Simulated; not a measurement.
# Cu2P2, r2SCAN: a self-consistent calculation at fixed positions

Program: an electronic-structure code (development build), plane waves with its own PAW datasets. The cell is a known structure type with other elements put in, at an estimated volume. It was generated, and needn't be a real material.

## Input

Lengths are in Å, energies in eV and positions fractional. Keys for the starting density, mixing and convergence are left out.

```yaml
crystal:
  lattice:
    - [4.75859442, 2.37929721, 2.37929721]
    - [2.37929721, 4.75859442, 2.37929721]
    - [2.37929721, 2.37929721, 4.75859442]
  atoms:
    - { symbol: Cu, position: [0.0, 0.0, 0.0], spin: 1.0 }
    - { symbol: Cu, position: [0.5, 0.5, 0.5], spin: -1.0 }
    - { symbol: P, position: [0.25, 0.25, 0.25] }
    - { symbol: P, position: [0.75, 0.75, 0.75] }
kpoints:
  mp_grid: { grid: [6, 6, 6], shift: [0.5, 0.5, 0.5] }
magnetization:
  spin_polarized: true
scf:
  occupations: { method: gaussian, width: 0.0235 }
hamiltonian:
  pseudopotentials: { kind: paw }
  xc: r2scan
basis:
  ecutwfc: 500
```

## Result

- Free energy: -14779.9114 eV per cell, -3694.9779 eV per atom (its zero depends on the PAW datasets)
- Energy extrapolated to zero smearing: -14779.9111 eV per cell
- Valence electrons: 48
- k-points at the start of the run: 28
- Spin: collinear, with every site's spin moment under 0.01 μB

Electrons near each atom are the smooth valence density's integral over a sphere (radii in Å: Cu 1.40, P 1.39). The spheres may overlap, only waves up to 11 Å⁻¹ are summed, and the values aren't ionic charges.

| Atom | Electrons |
|---|---|
| Cu 1 | 18.97 |
| Cu 2 | 18.97 |
| P 3 | 4.66 |
| P 4 | 4.66 |

Long-wave Fourier components of the smooth valence density, as its integral over the cell times exp(-iG·r), in electrons:

| h k l | d, Å | Re | Im |
|---|---|---|---|
| 0 1 1 | 2.747 | 25.1 | 0.00 |
| 1 0 1 | 2.747 | 25.1 | 0.00 |
| 1 1 0 | 2.747 | 25.1 | 0.00 |
| 2 2 2 | 2.747 | 25.1 | 0.00 |
| 1 2 1 | 2.379 | 27.4 | 0.00 |
| 2 1 1 | 2.379 | 27.4 | 0.00 |
| 1 1 2 | 2.379 | 27.4 | 0.00 |
| 1 -1 0 | 1.682 | 19.3 | 0.00 |
| 2 3 3 | 1.682 | 19.3 | 0.00 |
| 0 1 -1 | 1.682 | 19.3 | 0.00 |
| 3 3 2 | 1.682 | 19.3 | 0.00 |
| 1 0 -1 | 1.682 | 19.3 | 0.00 |
| 3 2 3 | 1.682 | 19.3 | 0.00 |
| 0 2 0 | 1.435 | 16.7 | 0.00 |

This state isn't known to be the ground state.
